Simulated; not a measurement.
# SmAg, a composed functional: a self-consistent calculation at fixed positions

Program: an electronic-structure code (development build), plane waves with its own PAW datasets. The cell is a known structure type with other elements put in, at an estimated volume. It was generated, and needn't be a real material.

## Input

Lengths are in Å, energies in eV and positions fractional. Keys for the starting density, mixing and convergence are left out.

```yaml
crystal:
  lattice:
    - [3.719384, 0.0, 0.0]
    - [0.0, 3.719384, 0.0]
    - [0.0, 0.0, 3.7338]
  atoms:
    - { symbol: Sm, position: [0.5, 0.5, 0.5] }
    - { symbol: Ag, position: [0.0, 0.0, 0.0] }
kpoints:
  mp_grid: { grid: [5, 5, 5], shift: [0.5, 0.5, 0.5] }
magnetization:
  spin_polarized: false
scf:
  occupations: { method: fermi_dirac }
  lower_state_search: standard
hamiltonian:
  pseudopotentials: { kind: paw }
  xc: { exchange: r2scan, correlation: pbe }
basis:
  ecutwfc: 500
```

## Result

- Free energy: -15856.1312 eV per cell, -7928.0656 eV per atom (its zero depends on the PAW datasets)
- Energy extrapolated to zero smearing: -15856.0550 eV per cell
- Valence electrons: 35
- k-points at the start of the run: 63 (the crystal's symmetry wasn't imposed)
- Spin: not polarised

Electrons near each atom are the smooth valence density's integral over a sphere (radii in Å: Sm 1.40, Ag 1.40). The spheres may overlap, only waves up to 11 Å⁻¹ are summed, and the values aren't ionic charges.

| Atom | Electrons |
|---|---|
| Sm 1 | 13.69 |
| Ag 2 | 18.11 |

Long-wave Fourier components of the smooth valence density, as its integral over the cell times exp(-iG·r), in electrons:

| h k l | d, Å | Re | Im |
|---|---|---|---|
| 0 0 1 | 3.734 | 4.11 | 0.00 |
| 0 1 0 | 3.719 | 4.11 | 0.00 |
| 1 0 0 | 3.719 | 4.11 | 0.00 |
| 0 1 1 | 2.635 | 19.0 | 0.00 |
| 0 1 -1 | 2.635 | 19.0 | 0.00 |
| 1 0 1 | 2.635 | 19.0 | 0.00 |
| 1 0 -1 | 2.635 | 19.0 | 0.00 |
| 1 1 0 | 2.630 | 18.9 | 0.00 |
| 1 -1 0 | 2.630 | 18.9 | 0.00 |
| 1 1 1 | 2.150 | 3.17 | 0.00 |
| 1 1 -1 | 2.150 | 3.21 | 0.00 |
| 1 -1 1 | 2.150 | 3.21 | 0.00 |
| 1 -1 -1 | 2.150 | 3.21 | 0.00 |
| 0 0 2 | 1.867 | 12.0 | 0.00 |

This state isn't known to be the ground state.
